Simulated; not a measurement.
# Na2SnZn, r2SCAN: a self-consistent calculation at fixed positions

Program: an electronic-structure code (development build), plane waves with its own PAW datasets. The cell is a known structure type with other elements put in, then strained and with its atoms displaced. It was generated, and needn't be a real material.

## Input

Lengths are in Å, energies in eV and positions fractional. Keys for the starting density, mixing and convergence are left out.

```yaml
crystal:
  lattice:
    - [0.013589, 3.821696, 3.782174]
    - [3.627057, 0.086329, 3.709435]
    - [3.71907, 3.84097, -0.005685]
  atoms:
    - { symbol: Na, position: [0.29147, 0.245806, 0.256986] }
    - { symbol: Na, position: [0.77092, 0.696223, 0.787956] }
    - { symbol: Sn, position: [0.984132, 0.94957, 0.028342] }
    - { symbol: Zn, position: [0.476148, 0.547647, 0.446599] }
kpoints:
  mp_grid: { grid: [4, 4, 4], shift: [0.0, 0.5, 0.5] }
magnetization:
  spin_polarized: false
scf:
  occupations: { method: fermi_dirac }
  lower_state_search: "off"
hamiltonian:
  pseudopotentials: { kind: paw }
  xc: r2scan
basis:
  ecutwfc: 500
```

## Result

- Free energy: -12341.1614 eV per cell, -3085.2904 eV per atom (its zero depends on the PAW datasets)
- Energy extrapolated to zero smearing: -12341.1225 eV per cell
- Valence electrons: 44
- k-points at the start of the run: 32
- Spin: not polarised

Electrons near each atom are the smooth valence density's integral over a sphere (radii in Å: Na 1.40, Sn 1.40, Zn 1.40). The spheres may overlap, only waves up to 11 Å⁻¹ are summed, and the values aren't ionic charges.

| Atom | Electrons |
|---|---|
| Na 1 | 8.31 |
| Na 2 | 8.29 |
| Sn 3 | 12.16 |
| Zn 4 | 10.90 |

Long-wave Fourier components of the smooth valence density, as its integral over the cell times exp(-iG·r), in electrons:

| h k l | d, Å | Re | Im |
|---|---|---|---|
| 0 0 1 | 4.357 | 2.47 | -5.37 |
| 1 1 1 | 4.345 | 2.32 | 0.36 |
| 1 0 0 | 4.325 | -0.29 | -0.25 |
| 0 1 0 | 4.214 | -1.83 | 5.72 |
| 1 0 1 | 3.787 | 4.42 | 8.44 |
| 1 1 0 | 3.748 | 4.07 | 2.71 |
| 0 1 1 | 3.664 | 4.40 | 1.07 |
| 2 1 1 | 2.688 | 26.0 | 0.75 |
| 1 1 2 | 2.672 | 26.1 | 0.69 |
| 1 0 -1 | 2.649 | 27.0 | -0.16 |
| 0 1 -1 | 2.640 | 24.1 | 2.61 |
| 1 -1 0 | 2.596 | 25.3 | -2.71 |
| 1 2 1 | 2.592 | 25.6 | 3.15 |
| 2 1 2 | 2.300 | -0.39 | -2.91 |

This state isn't known to be the ground state.
